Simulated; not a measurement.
# Zn2Cr4S8, PBE: a self-consistent calculation at fixed positions

Program: an electronic-structure code (development build), plane waves with its own PAW datasets. The cell is strained, with displaced atoms. It was generated, and needn't be a real material.

## Input

Lengths are in Å, energies in eV and positions fractional. Keys for the starting density, mixing and convergence are left out.

```yaml
crystal:
  lattice:
    - [-0.009982, 4.908498, 4.925744]
    - [4.809947, 0.113709, 4.802052]
    - [4.912196, 4.887055, 0.011461]
  atoms:
    - { symbol: Zn, position: [0.119833, 0.141681, 0.099423] }
    - { symbol: Zn, position: [0.891741, 0.850484, 0.878978] }
    - { symbol: Cr, position: [0.495685, 0.476714, 0.507748] }
    - { symbol: Cr, position: [0.956647, 0.510632, 0.48025] }
    - { symbol: Cr, position: [0.45738, 0.514674, 0.980301] }
    - { symbol: Cr, position: [0.525433, 0.95503, 0.524435] }
    - { symbol: S, position: [0.258633, 0.244313, 0.26269] }
    - { symbol: S, position: [0.307608, 0.69049, 0.74379] }
    - { symbol: S, position: [0.253122, 0.298734, 0.714808] }
    - { symbol: S, position: [0.749951, 0.262224, 0.736431] }
    - { symbol: S, position: [0.71221, 0.24714, 0.299489] }
    - { symbol: S, position: [0.76869, 0.761419, 0.717508] }
    - { symbol: S, position: [0.322435, 0.710811, 0.268399] }
    - { symbol: S, position: [0.762817, 0.742101, 0.247836] }
kpoints:
  mp_grid: { grid: [3, 4, 3], shift: [0.5, 0.0, 0.5] }
magnetization:
  spin_polarized: false
scf:
  occupations: { method: fermi_dirac }
  lower_state_search: "off"
hamiltonian:
  pseudopotentials: { kind: paw }
  xc: pbe
basis:
  ecutwfc: 420
```

## Result

- Free energy: -27368.1218 eV per cell, -1954.8658 eV per atom (its zero depends on the PAW datasets)
- Energy extrapolated to zero smearing: -27367.8673 eV per cell
- Valence electrons: 128
- k-points at the start of the run: 19
- Spin: not polarised

Electrons near each atom are the smooth valence density's integral over a sphere (radii in Å: Zn 1.40, Cr 1.40, S 1.32). The spheres may overlap, only waves up to 11 Å⁻¹ are summed, and the values aren't ionic charges.

| Atom | Electrons |
|---|---|
| Zn 1 | 11.56 |
| Zn 2 | 11.95 |
| Cr 3 | 14.63 |
| Cr 4 | 13.79 |
| Cr 5 | 13.93 |
| Cr 6 | 13.68 |
| S 7 | 5.45 |
| S 8 | 6.04 |
| S 9 | 5.63 |
| S 10 | 5.56 |
| S 11 | 5.54 |
| S 12 | 5.60 |
| S 13 | 5.58 |
| S 14 | 5.74 |

Long-wave Fourier components of the smooth valence density, as its integral over the cell times exp(-iG·r), in electrons:

| h k l | d, Å | Re | Im |
|---|---|---|---|
| 1 0 0 | 5.665 | -12.8 | 1.69 |
| 1 1 1 | 5.650 | 6.99 | 5.08 |
| 0 0 1 | 5.631 | -13.0 | 3.57 |
| 0 1 0 | 5.475 | -16.1 | 3.55 |
| 0 1 1 | 4.864 | -0.21 | -0.51 |
| 1 1 0 | 4.856 | -1.16 | 2.61 |
| 1 0 1 | 4.839 | 4.92 | -11.8 |
| 1 0 -1 | 3.478 | 18.5 | -5.80 |
| 2 1 1 | 3.477 | -17.3 | 5.30 |
| 1 1 2 | 3.465 | -17.0 | 2.69 |
| 1 -1 0 | 3.398 | 19.8 | 5.61 |
| 1 2 1 | 3.397 | -17.3 | -1.74 |
| 0 1 -1 | 3.380 | 18.4 | -0.41 |
| 2 1 0 | 2.964 | -31.7 | -9.69 |

This state isn't known to be the ground state.
